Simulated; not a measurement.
# LaBAl2Ru2, PBE: a self-consistent calculation at fixed positions

Program: an electronic-structure code (development build), plane waves with its own PAW datasets. The cell is strained, with displaced atoms. It was generated, and needn't be a real material.

## Input

Lengths are in Å, energies in eV and positions fractional. Keys for the starting density, mixing and convergence are left out.

```yaml
crystal:
  lattice:
    - [4.076626, 0.046868, -0.055858]
    - [0.046868, 4.272842, -0.063429]
    - [-0.075105, -0.085284, 5.734539]
  atoms:
    - { symbol: La, position: [0.949554, 0.983754, 0.512046] }
    - { symbol: B, position: [0.017935, 0.976724, 0.993008] }
    - { symbol: Al, position: [0.470098, 0.432802, 0.245973] }
    - { symbol: Al, position: [0.484623, 0.507489, 0.736058] }
    - { symbol: Ru, position: [0.935547, 0.504415, 0.999734] }
    - { symbol: Ru, position: [0.546294, 0.975057, 0.00564] }
kpoints:
  mp_grid: { grid: [5, 4, 3], shift: [0.0, 0.0, 0.0] }
magnetization:
  spin_polarized: false
scf:
  occupations: { method: fermi_dirac }
  lower_state_search: "off"
hamiltonian:
  pseudopotentials: { kind: paw }
  xc: pbe
basis:
  ecutwfc: 420
```

## Result

- Free energy: -19240.5607 eV per cell, -3206.7601 eV per atom (its zero depends on the PAW datasets)
- Energy extrapolated to zero smearing: -19240.5139 eV per cell
- Valence electrons: 52
- k-points at the start of the run: 31
- Spin: not polarised

Electrons near each atom are the smooth valence density's integral over a sphere (radii in Å: La 1.40, B 1.15, Al 1.40, Ru 1.40). The spheres may overlap, only waves up to 11 Å⁻¹ are summed, and the values aren't ionic charges.

| Atom | Electrons |
|---|---|
| La 1 | 8.26 |
| B 2 | 3.24 |
| Al 3 | 2.48 |
| Al 4 | 2.43 |
| Ru 5 | 15.58 |
| Ru 6 | 15.67 |

Long-wave Fourier components of the smooth valence density, as its integral over the cell times exp(-iG·r), in electrons:

| h k l | d, Å | Re | Im |
|---|---|---|---|
| 0 0 1 | 5.731 | 21.9 | 0.24 |
| 0 1 0 | 4.271 | 5.62 | 2.71 |
| 1 0 0 | 4.075 | 4.80 | 9.62 |
| 0 1 -1 | 3.474 | -3.00 | 1.76 |
| 0 1 1 | 3.377 | -3.63 | 1.68 |
| 1 0 -1 | 3.363 | -3.22 | 4.83 |
| 1 0 1 | 3.280 | -3.25 | 6.34 |
| 1 1 0 | 2.981 | -12.6 | -0.27 |
| 1 -1 0 | 2.916 | -11.2 | 0.49 |
| 0 0 2 | 2.866 | 22.4 | -1.16 |
| 1 1 -1 | 2.689 | -18.6 | -3.87 |
| 1 1 1 | 2.603 | -17.6 | -2.53 |
| 1 -1 1 | 2.600 | -17.0 | -0.29 |
| 1 -1 -1 | 2.598 | -16.9 | -1.35 |

This state isn't known to be the ground state.
